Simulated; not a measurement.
# Cs4Ni2O12W2, PBE +U: a self-consistent calculation at fixed positions

Program: an electronic-structure code (development build), plane waves with its own PAW datasets. The cell is a known structure type with other elements put in, at an estimated volume. It was generated, and needn't be a real material.

## Input

Lengths are in Å, energies in eV and positions fractional. Keys for the starting density, mixing and convergence are left out.

```yaml
crystal:
  lattice:
    - [4.17454511, 4.17454511, 8.34909021]
    - [-4.17454511, 4.17454511, 0.0]
    - [4.17454511, 4.17454511, 0.0]
  atoms:
    - { symbol: Cs, position: [0.25, 0.0, 0.25], spin: 0.0 }
    - { symbol: Cs, position: [0.75, 0.5, 0.25], spin: 0.0 }
    - { symbol: Cs, position: [0.25, 0.5, 0.75], spin: 0.0 }
    - { symbol: Cs, position: [0.75, 0.0, 0.75], spin: 0.0 }
    - { symbol: Ni, position: [0.0, 0.0, 0.0], spin: 2.0 }
    - { symbol: Ni, position: [0.5, 0.5, 0.0], spin: 2.0 }
    - { symbol: O, position: [0.0, 0.738, 0.262], spin: 0.0 }
    - { symbol: O, position: [0.5, 0.238, 0.262], spin: 0.0 }
    - { symbol: O, position: [0.0, 0.262, 0.262], spin: 0.0 }
    - { symbol: O, position: [0.5, 0.762, 0.262], spin: 0.0 }
    - { symbol: O, position: [0.0, 0.262, 0.738], spin: 0.0 }
    - { symbol: O, position: [0.5, 0.762, 0.738], spin: 0.0 }
    - { symbol: O, position: [0.0, 0.738, 0.738], spin: 0.0 }
    - { symbol: O, position: [0.5, 0.238, 0.738], spin: 0.0 }
    - { symbol: O, position: [0.262, 0.0, 0.738], spin: 0.0 }
    - { symbol: O, position: [0.762, 0.5, 0.738], spin: 0.0 }
    - { symbol: O, position: [0.238, 0.5, 0.262], spin: 0.0 }
    - { symbol: O, position: [0.738, 0.0, 0.262], spin: 0.0 }
    - { symbol: W, position: [0.0, 0.5, 0.5], spin: 1.0 }
    - { symbol: W, position: [0.5, 0.0, 0.5], spin: 1.0 }
kpoints:
  mp_grid: { grid: [2, 3, 4], shift: [0.5, 0.0, 0.0] }
magnetization:
  spin_polarized: true
scf:
  occupations: { method: fermi_dirac }
hamiltonian:
  pseudopotentials: { kind: paw }
  xc: pbe
  hubbard:
    projectors: all-electron-ortho-atomic
    sites: [{ species: Ni, l: d, u_eff: 6.5 }]
basis:
  ecutwfc: 420
```

## Result

- Free energy: -61933.9723 eV per cell, -3096.6986 eV per atom (its zero depends on the PAW datasets)
- Energy extrapolated to zero smearing: -61933.7127 eV per cell
- Valence electrons: 172
- k-points at the start of the run: 8
- Spin: collinear
- Total spin moment of the cell: about 7.9 μB

Electrons near each atom are the smooth valence density's integral over a sphere (radii in Å: Cs 1.40, Ni 1.38, O 0.95, W 1.40). The spheres may overlap, only waves up to 11 Å⁻¹ are summed, and the values aren't ionic charges. The spin moments are the program's own, from other spheres that don't overlap.

| Atom | Electrons | Spin moment, μB |
|---|---|---|
| Cs 1 | 6.75 | 0.05 |
| Cs 2 | 6.75 | 0.05 |
| Cs 3 | 6.75 | 0.05 |
| Cs 4 | 6.75 | 0.05 |
| Ni 5 | 17.01 | 1.79 |
| Ni 6 | 17.01 | 1.79 |
| O 7 | 5.59 | 0.32 |
| O 8 | 5.59 | 0.32 |
| O 9 | 5.59 | 0.32 |
| O 10 | 5.59 | 0.32 |
| O 11 | 5.59 | 0.32 |
| O 12 | 5.59 | 0.32 |
| O 13 | 5.59 | 0.32 |
| O 14 | 5.59 | 0.32 |
| O 15 | 5.59 | 0.32 |
| O 16 | 5.59 | 0.32 |
| O 17 | 5.59 | 0.32 |
| O 18 | 5.59 | 0.32 |
| W 19 | 12.92 | -0.06 |
| W 20 | 12.92 | -0.06 |

Long-wave Fourier components of the smooth valence density, as its integral over the cell times exp(-iG·r), in electrons:

| h k l | d, Å | Re | Im |
|---|---|---|---|
| 0 0 1 | 4.820 | 5.84 | 0.00 |
| 1 1 0 | 4.820 | 5.84 | 0.00 |
| 1 -1 0 | 4.820 | 5.84 | 0.00 |
| 2 0 1 | 4.820 | 5.84 | 0.00 |
| 1 1 1 | 4.175 | 50.1 | 0.00 |
| 1 -1 1 | 4.175 | 50.1 | 0.00 |
| 2 0 0 | 4.175 | 50.1 | 0.00 |
| 0 2 0 | 2.952 | 34.8 | 0.00 |
| 2 0 2 | 2.952 | 34.8 | 0.00 |
| 1 1 -1 | 2.952 | 34.8 | 0.00 |
| 1 -1 -1 | 2.952 | 34.8 | 0.00 |
| 3 1 1 | 2.952 | 34.8 | 0.00 |
| 3 -1 1 | 2.952 | 34.8 | 0.00 |
| 0 2 1 | 2.517 | 14.2 | 0.00 |

This state isn't known to be the ground state.
